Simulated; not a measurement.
# Si4Tb2, r2SCAN: a self-consistent calculation at fixed positions

Program: an electronic-structure code (development build), plane waves with its own PAW datasets. The cell is a known structure type with other elements put in, then strained and with its atoms displaced. It was generated, and needn't be a real material.

## Input

Lengths are in Å, energies in eV and positions fractional. Keys for the starting density, mixing and convergence are left out.

```yaml
crystal:
  lattice:
    - [0.008026, 4.026795, -0.01412]
    - [4.08441, 0.008026, 0.023434]
    - [2.007569, 2.040697, -6.697037]
  atoms:
    - { symbol: Si, position: [0.424308, 0.423248, 0.176851] }
    - { symbol: Si, position: [0.168581, 0.673802, 0.658883] }
    - { symbol: Si, position: [0.333443, 0.836125, 0.332951] }
    - { symbol: Si, position: [0.587383, 0.582471, 0.832348] }
    - { symbol: Tb, position: [0.015189, 0.000358, 0.009347] }
    - { symbol: Tb, position: [0.744883, 0.253984, 0.497548] }
kpoints:
  mp_grid: { grid: [5, 5, 3], shift: [0.5, 0.0, 0.0] }
magnetization:
  spin_polarized: false
scf:
  occupations: { method: fermi_dirac }
  lower_state_search: standard
hamiltonian:
  pseudopotentials: { kind: paw }
  xc: r2scan
basis:
  ecutwfc: 500
```

## Result

- Free energy: -22462.4987 eV per cell, -3743.7498 eV per atom (its zero depends on the PAW datasets)
- Energy extrapolated to zero smearing: -22462.3719 eV per cell
- Valence electrons: 54
- k-points at the start of the run: 38
- Spin: not polarised

Electrons near each atom are the smooth valence density's integral over a sphere (radii in Å: Si 1.40, Tb 1.40). The spheres may overlap, only waves up to 11 Å⁻¹ are summed, and the values aren't ionic charges.

| Atom | Electrons |
|---|---|
| Si 1 | 3.78 |
| Si 2 | 3.79 |
| Si 3 | 3.87 |
| Si 4 | 3.71 |
| Tb 5 | 16.90 |
| Tb 6 | 16.93 |

Long-wave Fourier components of the smooth valence density, as its integral over the cell times exp(-iG·r), in electrons:

| h k l | d, Å | Re | Im |
|---|---|---|---|
| 0 0 1 | 6.701 | -0.36 | -1.43 |
| 0 1 0 | 3.919 | 10.2 | -10.4 |
| 0 1 1 | 3.894 | 10.7 | 9.78 |
| 1 0 1 | 3.864 | 11.0 | -12.3 |
| 1 0 0 | 3.849 | 9.89 | 9.24 |
| 0 0 2 | 3.351 | 22.0 | -1.07 |
| 0 1 -1 | 3.032 | 12.1 | 12.2 |
| 1 0 2 | 3.002 | 10.7 | 8.94 |
| 0 1 2 | 2.997 | 11.8 | -12.9 |
| 1 0 -1 | 2.981 | 11.7 | -11.8 |
| 1 1 1 | 2.873 | -0.17 | -2.16 |
| 1 -1 0 | 2.862 | -0.05 | -1.77 |
| 1 -1 1 | 2.644 | 22.1 | -0.81 |
| 1 1 0 | 2.644 | 22.3 | -1.01 |

This state isn't known to be the ground state.
